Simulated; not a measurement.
# Sb2Te2I2P, PBE with spin-orbit coupling: a self-consistent calculation at fixed positions

Program: an electronic-structure code (development build), plane waves with its own PAW datasets. The cell is a crystal's, with a point defect. It was generated, and needn't be a real material.

## Input

Lengths are in Å, energies in eV and positions fractional. Keys for the starting density, mixing and convergence are left out.

```yaml
crystal:
  lattice:
    - [7.704186, -0.00141, -0.000939]
    - [0.414773, 6.062061, 3.992099]
    - [-1.199343, -1.034344, 3.995816]
  atoms:
    - { symbol: Sb, position: [0.733984, 0.514858, 0.636385] }
    - { symbol: Sb, position: [0.246966, 0.474742, 0.383713] }
    - { symbol: Te, position: [0.097556, 0.294669, 0.865032] }
    - { symbol: Te, position: [0.924437, 0.731042, 0.098471] }
    - { symbol: I, position: [0.648083, 0.207362, 0.242042] }
    - { symbol: I, position: [0.349127, 0.779465, 0.787716] }
    - { symbol: P, position: [0.008326, 0.90842, 0.678753] }
kpoints:
  mp_grid: { grid: [3, 3, 5], shift: [0.5, 0.0, 0.0] }
magnetization:
  noncollinear: true
  spin_orbit: true
scf:
  occupations: { method: fermi_dirac }
hamiltonian:
  pseudopotentials: { kind: paw_fr }
  xc: pbe
basis:
  ecutwfc: 420
```

## Result

- Free energy: -42724.0615 eV per cell, -6103.4374 eV per atom (its zero depends on the PAW datasets)
- Energy extrapolated to zero smearing: -42723.9828 eV per cell
- Valence electrons: 101
- k-points at the start of the run: 23
- Spin: spinor wavefunctions, with every site's spin moment under 0.01 μB

Electrons near each atom are the smooth valence density's integral over a sphere (radii in Å: Sb 1.40, Te 1.40, I 1.40, P 1.39). The spheres may overlap, only waves up to 11 Å⁻¹ are summed, and the values aren't ionic charges.

| Atom | Electrons |
|---|---|
| Sb 1 | 12.94 |
| Sb 2 | 13.10 |
| Te 3 | 14.14 |
| Te 4 | 14.37 |
| I 5 | 15.03 |
| I 6 | 15.09 |
| P 7 | 4.65 |

Long-wave Fourier components of the smooth valence density, as its integral over the cell times exp(-iG·r), in electrons:

| h k l | d, Å | Re | Im |
|---|---|---|---|
| 1 0 0 | 7.313 | 9.46 | -2.13 |
| 0 1 0 | 6.869 | -21.5 | 2.06 |
| 1 1 0 | 5.434 | 1.90 | 5.25 |
| 1 -1 0 | 4.667 | -9.68 | -0.90 |
| 1 0 -1 | 3.999 | -0.75 | -4.04 |
| 0 1 1 | 3.995 | -0.72 | 2.60 |
| 0 0 1 | 3.906 | 4.23 | 4.95 |
| 1 -1 -1 | 3.902 | 6.48 | -4.55 |
| 2 0 0 | 3.656 | -14.7 | -4.16 |
| 2 1 0 | 3.451 | -20.7 | 7.05 |
| 0 2 0 | 3.435 | -19.2 | 4.65 |
| 1 2 0 | 3.307 | 12.6 | 6.79 |
| 2 0 -1 | 3.212 | 25.0 | 3.65 |
| 1 1 1 | 3.210 | 30.4 | 0.71 |

This state isn't known to be the ground state.
